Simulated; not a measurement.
# Ru4La2, a composed functional: a self-consistent calculation at fixed positions

Program: an electronic-structure code (development build), plane waves with its own PAW datasets. The cell is a known structure type with other elements put in, at an estimated volume. It was generated, and needn't be a real material.

## Input

Lengths are in Å, energies in eV and positions fractional. Keys for the starting density, mixing and convergence are left out.

```yaml
crystal:
  lattice:
    - [0.0, 3.799809, 3.799809]
    - [3.799809, 0.0, 3.799809]
    - [3.799809, 3.799809, 0.0]
  atoms:
    - { symbol: Ru, position: [0.625, 0.625, 0.625] }
    - { symbol: Ru, position: [0.125, 0.625, 0.625] }
    - { symbol: Ru, position: [0.625, 0.625, 0.125] }
    - { symbol: Ru, position: [0.625, 0.125, 0.625] }
    - { symbol: La, position: [0.0, 0.0, 0.0] }
    - { symbol: La, position: [0.25, 0.25, 0.25] }
kpoints:
  mp_grid: { grid: [3, 3, 3], shift: [0, 0, 0] }
magnetization:
  spin_polarized: false
scf:
  occupations: { method: fermi_dirac, width: 0.0722 }
hamiltonian:
  pseudopotentials: { kind: paw }
  xc:
    exchange: pbe
    correlation: pbe
    exx: { coeff: 0.113, omega: 0.287 }
basis:
  ecutwfc: 420
```

## Result

The hybrid ran on the mesh above. Its free energy and density were then corrected to a 4×4×4 mesh, by adding the change that a PBE run showed between the two meshes.

- Free energy: -36022.2839 eV per cell, -6003.7140 eV per atom (its zero depends on the PAW datasets)
- Valence electrons: 86
- k-points at the start of the run: 4
- Spin: not polarised

Electrons near each atom are the smooth valence density's integral over a sphere (radii in Å: Ru 1.40, La 1.40). The spheres may overlap, only waves up to 11 Å⁻¹ are summed, and the values aren't ionic charges.

| Atom | Electrons |
|---|---|
| Ru 1 | 15.28 |
| Ru 2 | 15.28 |
| Ru 3 | 15.28 |
| Ru 4 | 15.28 |
| La 5 | 8.41 |
| La 6 | 8.41 |

Long-wave Fourier components of the smooth valence density, as its integral over the cell times exp(-iG·r), in electrons:

| h k l | d, Å | Re | Im |
|---|---|---|---|
| 0 0 1 | 4.388 | -11.1 | 11.1 |
| 0 1 0 | 4.388 | -11.1 | 11.1 |
| 1 0 0 | 4.388 | -11.1 | 11.1 |
| 1 1 1 | 4.388 | -11.1 | -11.1 |
| 0 1 -1 | 2.687 | 6.29 | 0.00 |
| 1 0 -1 | 2.687 | 6.29 | 0.00 |
| 1 1 2 | 2.687 | 6.29 | 0.00 |
| 1 2 1 | 2.687 | 6.29 | 0.00 |
| 1 -1 0 | 2.687 | 6.29 | 0.00 |
| 2 1 1 | 2.687 | 6.29 | 0.00 |
| 0 1 2 | 2.291 | 12.3 | 12.3 |
| 0 2 1 | 2.291 | 12.3 | 12.3 |
| 1 0 2 | 2.291 | 12.3 | 12.3 |
| 1 1 -1 | 2.291 | 12.3 | -12.3 |

This state isn't known to be the ground state.
